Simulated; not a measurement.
# ZnAgF3, a composed functional: a self-consistent calculation at fixed positions

Program: an electronic-structure code (development build), plane waves with its own PAW datasets. The cell matches entry 4119063 of the Crystallography Open Database, at 1.012 times its volume per atom.

## Input

Lengths are in Å, energies in eV and positions fractional. Keys for the starting density, mixing and convergence are left out.

```yaml
crystal:
  lattice:
    - [3.904802, 0.0, 0.0]
    - [0.0, 3.904802, 0.0]
    - [0.0, 0.0, 3.904802]
  atoms:
    - { symbol: Zn, position: [0.5, 0.5, 0.5] }
    - { symbol: Ag, position: [0.0, 0.0, 0.0] }
    - { symbol: F, position: [0.5, 0.5, 0.0] }
    - { symbol: F, position: [0.0, 0.5, 0.5] }
    - { symbol: F, position: [0.5, 0.0, 0.5] }
kpoints:
  mp_grid: { grid: [5, 5, 5], shift: [0.5, 0.5, 0.5] }
magnetization:
  spin_polarized: false
scf:
  occupations: { method: gaussian, width: 0.0352 }
  lower_state_search: "off"
hamiltonian:
  pseudopotentials: { kind: paw }
  xc: { exchange: pbe, correlation: pbe }
basis:
  ecutwfc: 420
```

## Result

- Free energy: -13334.6518 eV per cell, -2666.9304 eV per atom (its zero depends on the PAW datasets)
- Energy extrapolated to zero smearing: -13334.6518 eV per cell
- Valence electrons: 52
- k-points at the start of the run: 10
- Spin: not polarised

Electrons near each atom are the smooth valence density's integral over a sphere (radii in Å: Zn 1.40, Ag 1.40, F 0.96). The spheres may overlap, only waves up to 11 Å⁻¹ are summed, and the values aren't ionic charges.

| Atom | Electrons |
|---|---|
| Zn 1 | 12.18 |
| Ag 2 | 17.70 |
| F 3 | 6.74 |
| F 4 | 6.74 |
| F 5 | 6.74 |

Long-wave Fourier components of the smooth valence density, as its integral over the cell times exp(-iG·r), in electrons:

| h k l | d, Å | Re | Im |
|---|---|---|---|
| 0 0 1 | 3.905 | -0.81 | 0.00 |
| 0 1 0 | 3.905 | -0.81 | 0.00 |
| 1 0 0 | 3.905 | -0.81 | 0.00 |
| 0 1 1 | 2.761 | 14.7 | 0.00 |
| 0 1 -1 | 2.761 | 14.7 | 0.00 |
| 1 0 1 | 2.761 | 14.7 | 0.00 |
| 1 0 -1 | 2.761 | 14.7 | 0.00 |
| 1 1 0 | 2.761 | 14.7 | 0.00 |
| 1 -1 0 | 2.761 | 14.7 | 0.00 |
| 1 1 1 | 2.254 | 16.2 | 0.00 |
| 1 1 -1 | 2.254 | 16.2 | 0.00 |
| 1 -1 1 | 2.254 | 16.2 | 0.00 |
| 1 -1 -1 | 2.254 | 16.2 | 0.00 |
| 0 0 2 | 1.952 | 26.3 | 0.00 |

This state isn't known to be the ground state.
